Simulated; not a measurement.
# Sn2Nb6, PBE with spin-orbit coupling: a self-consistent calculation at fixed positions

Program: an electronic-structure code (development build), plane waves with its own PAW datasets. The cell matches entry 1538263 of the Crystallography Open Database, at 1.048 times its volume per atom.

## Input

Lengths are in Å, energies in eV and positions fractional. Keys for the starting density, mixing and convergence are left out.

```yaml
crystal:
  lattice:
    - [5.356674, 0.0, 0.0]
    - [0.0, 5.356674, 0.0]
    - [0.0, 0.0, 5.356674]
  atoms:
    - { symbol: Sn, position: [0.0, 0.0, 0.0] }
    - { symbol: Sn, position: [0.5, 0.5, 0.5] }
    - { symbol: Nb, position: [0.25, 0.0, 0.5], spin: 1, spin_axis: [0.94397, 0.02689, 0.32893] }
    - { symbol: Nb, position: [0.5, 0.75, 0.0], spin: 1, spin_axis: [0.94397, 0.02689, 0.32893] }
    - { symbol: Nb, position: [0.75, 0.0, 0.5], spin: 1, spin_axis: [0.94397, 0.02689, 0.32893] }
    - { symbol: Nb, position: [0.5, 0.25, 0.0], spin: 1, spin_axis: [0.94397, 0.02689, 0.32893] }
    - { symbol: Nb, position: [0.0, 0.5, 0.75], spin: 1, spin_axis: [0.94397, 0.02689, 0.32893] }
    - { symbol: Nb, position: [0.0, 0.5, 0.25], spin: 1, spin_axis: [0.94397, 0.02689, 0.32893] }
kpoints:
  mp_grid: { grid: [4, 4, 4], shift: [0.0, 0.0, 0.0] }
magnetization:
  noncollinear: true
  spin_orbit: true
scf:
  occupations: { method: cold, width: 0.016 }
hamiltonian:
  pseudopotentials: { kind: paw_fr }
  xc: pbe
basis:
  ecutwfc: 420
```

## Result

- Free energy: -39373.7940 eV per cell, -4921.7243 eV per atom (its zero depends on the PAW datasets)
- Energy extrapolated to zero smearing: -39373.7940 eV per cell
- Valence electrons: 106
- k-points at the start of the run: 36
- Spin: spinor wavefunctions
- Total spin moment of the cell: about (0.7, 0.6, 0.7) μB

Electrons near each atom are the smooth valence density's integral over a sphere (radii in Å: Sn 1.40, Nb 1.40). The spheres may overlap, only waves up to 11 Å⁻¹ are summed, and the values aren't ionic charges. The spin moments are the program's own, under a smooth weight round each atom that overlaps its neighbours', so an atom can show some of a neighbour's spin and they needn't add up to the total.

| Atom | Electrons | Spin moment (x, y, z), μB |
|---|---|---|
| Sn 1 | 12.53 | 0.01, 0.01, 0.01 |
| Sn 2 | 12.53 | 0.01, 0.01, 0.01 |
| Nb 3 | 11.37 | 0.07, 0.06, 0.06 |
| Nb 4 | 11.37 | 0.07, 0.06, 0.06 |
| Nb 5 | 11.37 | 0.07, 0.06, 0.06 |
| Nb 6 | 11.37 | 0.07, 0.06, 0.06 |
| Nb 7 | 11.37 | 0.07, 0.06, 0.06 |
| Nb 8 | 11.37 | 0.07, 0.06, 0.06 |

Long-wave Fourier components of the smooth valence density, as its integral over the cell times exp(-iG·r), in electrons:

| h k l | d, Å | Re | Im |
|---|---|---|---|
| 0 1 1 | 3.788 | 2.47 | 0.00 |
| 0 1 -1 | 3.788 | 2.47 | 0.00 |
| 1 0 1 | 3.788 | 2.47 | 0.00 |
| 1 0 -1 | 3.788 | 2.47 | 0.00 |
| 1 1 0 | 3.788 | 2.47 | 0.00 |
| 1 -1 0 | 3.788 | 2.47 | 0.00 |
| 0 0 2 | 2.678 | 26.5 | 0.00 |
| 0 2 0 | 2.678 | 26.5 | 0.00 |
| 2 0 0 | 2.678 | 26.5 | 0.00 |
| 0 1 2 | 2.396 | 20.0 | 0.00 |
| 0 1 -2 | 2.396 | 20.0 | 0.00 |
| 0 2 1 | 2.396 | -20.0 | 0.00 |
| 0 2 -1 | 2.396 | -20.0 | 0.00 |
| 1 0 2 | 2.396 | -20.0 | 0.00 |

This state isn't known to be the ground state.
